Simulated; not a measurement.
# B2Ni4, PBE0: a self-consistent calculation at fixed positions

Program: an electronic-structure code (development build), plane waves with its own PAW datasets. The cell is strained, with displaced atoms. It was generated, and needn't be a real material.

## Input

Lengths are in Å, energies in eV and positions fractional. Keys for the starting density, mixing and convergence are left out.

```yaml
crystal:
  lattice:
    - [-2.510813, 2.519779, 2.126805]
    - [2.50783, -2.533767, 2.139739]
    - [2.504065, 2.527019, -2.143244]
  atoms:
    - { symbol: B, position: [0.234238, 0.248338, 0.000222] }
    - { symbol: B, position: [0.777874, 0.776659, 0.015159] }
    - { symbol: Ni, position: [0.653238, 0.20537, 0.822041] }
    - { symbol: Ni, position: [0.155794, 0.317563, 0.471956] }
    - { symbol: Ni, position: [0.334195, 0.846019, 0.148619] }
    - { symbol: Ni, position: [0.819316, 0.66841, 0.481454] }
kpoints:
  mp_grid: { grid: [3, 3, 3], shift: [0, 0, 0] }
magnetization:
  spin_polarized: false
scf:
  occupations: { method: gaussian, width: 0.2048 }
hamiltonian:
  pseudopotentials: { kind: paw }
  xc: pbe0
basis:
  ecutwfc: 420
```

## Result

The hybrid ran on the mesh above. Its free energy and density were then corrected to a 6×6×5 mesh, by adding the change that a PBE run showed between the two meshes.

- Free energy: -23664.2529 eV per cell, -3944.0421 eV per atom (its zero depends on the PAW datasets)
- Valence electrons: 78
- k-points at the start of the run: 14
- Spin: not polarised

Electrons near each atom are the smooth valence density's integral over a sphere (radii in Å: B 1.15, Ni 1.38). The spheres may overlap, only waves up to 11 Å⁻¹ are summed, and the values aren't ionic charges.

| Atom | Electrons |
|---|---|
| B 1 | 3.01 |
| B 2 | 3.08 |
| Ni 3 | 18.23 |
| Ni 4 | 18.32 |
| Ni 5 | 18.30 |
| Ni 6 | 18.27 |

Long-wave Fourier components of the smooth valence density, as the integral over the cell of the density times exp(-iG·r), in electrons:

| h k l | d, Å | Re | Im |
|---|---|---|---|
| 1 -1 0 | 3.561 | -8.94 | -5.16 |
| 0 0 1 | 3.551 | -10.6 | -3.08 |
| 0 1 -1 | 3.269 | -1.54 | 2.55 |
| 1 0 -1 | 3.251 | -0.38 | 0.25 |
| 1 0 0 | 3.248 | -0.93 | 0.48 |
| 0 1 0 | 3.247 | -0.55 | -2.54 |
| 1 -1 1 | 2.523 | -20.8 | -5.37 |
| 1 -1 -1 | 2.506 | -27.9 | 0.11 |
| 1 1 -1 | 2.133 | 42.6 | -5.16 |
| 1 -2 1 | 1.999 | 33.0 | 8.88 |
| 0 1 -2 | 1.996 | -30.0 | 9.75 |
| 2 -1 0 | 1.990 | 33.9 | 5.56 |
| 1 -2 0 | 1.989 | -26.7 | -2.06 |
| 1 0 -2 | 1.988 | 29.5 | -4.93 |

This state isn't known to be the ground state. Spin polarisation was switched off, and a magnetic state may lie much lower.
